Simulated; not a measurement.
# GdCs, r2SCAN: a self-consistent calculation at fixed positions

Program: an electronic-structure code (development build), plane waves with its own PAW datasets. The cell is a known structure type with other elements put in, at an estimated volume. It was generated, and needn't be a real material.

## Input

Lengths are in Å, energies in eV and positions fractional. Keys for the starting density, mixing and convergence are left out.

```yaml
crystal:
  lattice:
    - [4.184149, 0.0, 0.0]
    - [0.0, 4.184149, 0.0]
    - [0.0, 0.0, 4.184149]
  atoms:
    - { symbol: Gd, position: [0.0, 0.0, 0.0] }
    - { symbol: Cs, position: [0.5, 0.5, 0.5] }
kpoints:
  mp_grid: { grid: [4, 4, 4], shift: [0.5, 0.5, 0.5] }
magnetization:
  spin_polarized: false
scf:
  occupations: { method: fermi_dirac, width: 0.0493 }
  lower_state_search: standard
hamiltonian:
  pseudopotentials: { kind: paw }
  xc: r2scan
basis:
  ecutwfc: 500
```

## Result

- Free energy: -15022.1418 eV per cell, -7511.0709 eV per atom (its zero depends on the PAW datasets)
- Energy extrapolated to zero smearing: -15022.1230 eV per cell
- Valence electrons: 27
- k-points at the start of the run: 32 (the crystal's symmetry wasn't imposed)
- Spin: not polarised

Electrons near each atom are the smooth valence density's integral over a sphere (radii in Å: Gd 1.40, Cs 1.40). The spheres may overlap, only waves up to 11 Å⁻¹ are summed, and the values aren't ionic charges.

| Atom | Electrons |
|---|---|
| Gd 1 | 15.91 |
| Cs 2 | 6.76 |

Long-wave Fourier components of the smooth valence density, as its integral over the cell times exp(-iG·r), in electrons:

| h k l | d, Å | Re | Im |
|---|---|---|---|
| 0 0 1 | 4.184 | 8.39 | 0.00 |
| 0 1 0 | 4.184 | 8.39 | 0.00 |
| 1 0 0 | 4.184 | 8.39 | 0.00 |
| 0 1 1 | 2.959 | 13.3 | 0.00 |
| 0 1 -1 | 2.959 | 13.2 | 0.00 |
| 1 0 1 | 2.959 | 13.3 | 0.00 |
| 1 0 -1 | 2.959 | 13.2 | 0.00 |
| 1 1 0 | 2.959 | 13.3 | 0.00 |
| 1 -1 0 | 2.959 | 13.2 | 0.00 |
| 1 1 1 | 2.416 | 6.83 | 0.00 |
| 1 1 -1 | 2.416 | 6.84 | 0.00 |
| 1 -1 1 | 2.416 | 6.84 | 0.00 |
| 1 -1 -1 | 2.416 | 6.84 | 0.00 |
| 0 0 2 | 2.092 | 8.18 | 0.00 |

This state isn't known to be the ground state.
